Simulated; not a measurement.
# Cu2SiZnSe4, PBE with spin-orbit coupling: a self-consistent calculation at fixed positions

Program: an electronic-structure code (development build), plane waves with its own PAW datasets. The cell is a known structure type with other elements put in, then strained and with its atoms displaced. It was generated, and needn't be a real material.

## Input

Lengths are in Å, energies in eV and positions fractional. Keys for the starting density, mixing and convergence are left out.

```yaml
crystal:
  lattice:
    - [-0.118429, 5.308523, 0.090689]
    - [5.301008, -0.118429, -0.000247]
    - [2.591532, 2.505774, -5.419603]
  atoms:
    - { symbol: Cu, position: [0.280492, 0.728143, 0.49682] }
    - { symbol: Cu, position: [0.727006, 0.275691, 0.532422] }
    - { symbol: Si, position: [0.486972, 0.471144, 0.005723] }
    - { symbol: Zn, position: [0.978049, 0.024564, 0.030445] }
    - { symbol: Se, position: [0.346081, 0.39097, 0.76415] }
    - { symbol: Se, position: [0.572088, 0.133421, 0.265556] }
    - { symbol: Se, position: [0.894152, 0.876219, 0.721796] }
    - { symbol: Se, position: [0.070738, 0.590186, 0.266504] }
kpoints:
  mp_grid: { grid: [4, 4, 4], shift: [0.5, 0.0, 0.5] }
magnetization:
  noncollinear: true
  spin_orbit: true
scf:
  occupations: { method: fermi_dirac, width: 0.1009 }
hamiltonian:
  pseudopotentials: { kind: paw_fr }
  xc: pbe
basis:
  ecutwfc: 420
```

## Result

- Free energy: -39083.7037 eV per cell, -4885.4630 eV per atom (its zero depends on the PAW datasets)
- Energy extrapolated to zero smearing: -39083.7028 eV per cell
- Valence electrons: 118
- k-points at the start of the run: 32
- Spin: spinor wavefunctions, with every site's spin moment under 0.01 μB

Electrons near each atom are the smooth valence density's integral over a sphere (radii in Å: Cu 1.40, Si 1.40, Zn 1.40, Se 1.40). The spheres may overlap, only waves up to 11 Å⁻¹ are summed, and the values aren't ionic charges.

| Atom | Electrons |
|---|---|
| Cu 1 | 19.16 |
| Cu 2 | 19.09 |
| Si 3 | 3.76 |
| Zn 4 | 11.51 |
| Se 5 | 15.68 |
| Se 6 | 15.50 |
| Se 7 | 15.13 |
| Se 8 | 15.43 |

Long-wave Fourier components of the smooth valence density, as its integral over the cell times exp(-iG·r), in electrons:

| h k l | d, Å | Re | Im |
|---|---|---|---|
| 0 0 1 | 5.463 | -25.4 | 0.94 |
| 1 0 0 | 4.834 | 5.16 | -1.32 |
| 0 1 0 | 4.768 | -0.46 | -3.70 |
| 0 1 1 | 4.764 | 10.0 | -5.41 |
| 1 0 1 | 4.709 | 10.0 | -0.53 |
| 1 -1 0 | 3.834 | -19.3 | -1.26 |
| 1 1 1 | 3.667 | -22.0 | 9.51 |
| 1 -1 -1 | 3.173 | 44.6 | -36.2 |
| 1 -1 1 | 3.104 | 32.2 | 41.6 |
| 1 1 0 | 3.079 | 30.6 | 41.2 |
| 1 0 -1 | 3.050 | 10.5 | -1.10 |
| 1 1 2 | 3.011 | 42.7 | -51.9 |
| 0 1 -1 | 3.002 | 9.67 | -2.77 |
| 0 1 2 | 2.999 | 2.96 | -5.18 |

This state isn't known to be the ground state.
